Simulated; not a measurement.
# Ni2Hf4, HSE06: a self-consistent calculation at fixed positions

Program: an electronic-structure code (development build), plane waves with its own PAW datasets. The cell is strained, with displaced atoms. It was generated, and needn't be a real material.

## Input

Lengths are in Å, energies in eV and positions fractional. Keys for the starting density, mixing and convergence are left out.

```yaml
crystal:
  lattice:
    - [-3.382866, 3.373474, 2.788592]
    - [3.280741, -3.34954, 2.63486]
    - [3.288941, 3.255616, -2.759405]
  atoms:
    - { symbol: Ni, position: [0.189371, 0.200947, 0.025313], spin: 2.0 }
    - { symbol: Ni, position: [0.746114, 0.788491, 0.007982], spin: 2.0 }
    - { symbol: Hf, position: [0.562746, 0.084891, 0.756676], spin: 0.0 }
    - { symbol: Hf, position: [0.131986, 0.321896, 0.512312], spin: 0.0 }
    - { symbol: Hf, position: [0.287028, 0.802871, 0.126344], spin: 0.0 }
    - { symbol: Hf, position: [0.851898, 0.684417, 0.49581], spin: 0.0 }
kpoints:
  mp_grid: { grid: [3, 3, 2], shift: [0, 0, 0] }
magnetization:
  spin_polarized: true
scf:
  occupations: { method: fermi_dirac, width: 0.061 }
hamiltonian:
  pseudopotentials: { kind: paw }
  xc: hse06
basis:
  ecutwfc: 420
```

## Result

The hybrid ran on the mesh above. Its free energy and density were then corrected to a 4×5×4 mesh, by adding the change that a PBE run showed between the two meshes.

- Free energy: -74561.9729 eV per cell, -12426.9955 eV per atom (its zero depends on the PAW datasets)
- Valence electrons: 140
- k-points at the start of the run: 10
- Spin: collinear
- Total spin moment of the cell: about -0.1 μB

Electrons near each atom are the smooth valence density's integral over a sphere (radii in Å: Ni 1.38, Hf 1.40). The spheres may overlap, only waves up to 11 Å⁻¹ are summed, and the values aren't ionic charges. The spin moments are the program's own, from other spheres that don't overlap.

| Atom | Electrons | Spin moment, μB |
|---|---|---|
| Ni 1 | 17.87 | -0.32 |
| Ni 2 | 17.88 | -0.33 |
| Hf 3 | 23.85 | 0.06 |
| Hf 4 | 23.89 | 0.01 |
| Hf 5 | 23.86 | 0.11 |
| Hf 6 | 23.84 | -0.01 |

Long-wave Fourier components of the smooth valence density, as its integral over the cell times exp(-iG·r), in electrons:

| h k l | d, Å | Re | Im |
|---|---|---|---|
| 1 -1 0 | 4.731 | 7.06 | 1.53 |
| 0 0 1 | 4.599 | 4.60 | 3.95 |
| 1 0 -1 | 4.259 | -3.02 | 1.96 |
| 1 0 0 | 4.212 | 7.90 | -9.86 |
| 0 1 -1 | 4.179 | 6.36 | 1.76 |
| 0 1 0 | 4.104 | 15.6 | 9.65 |
| 1 -1 1 | 3.313 | -1.71 | -5.55 |
| 1 -1 -1 | 3.282 | -1.39 | 10.2 |
| 1 1 -1 | 2.710 | 37.3 | 7.96 |
| 2 -1 -1 | 2.650 | -39.9 | -5.81 |
| 2 -1 0 | 2.647 | 49.6 | 16.2 |
| 1 0 -2 | 2.595 | 58.6 | -2.91 |
| 1 -2 1 | 2.593 | 56.0 | 4.36 |
| 0 1 -2 | 2.585 | -29.5 | 13.5 |

This state isn't known to be the ground state.
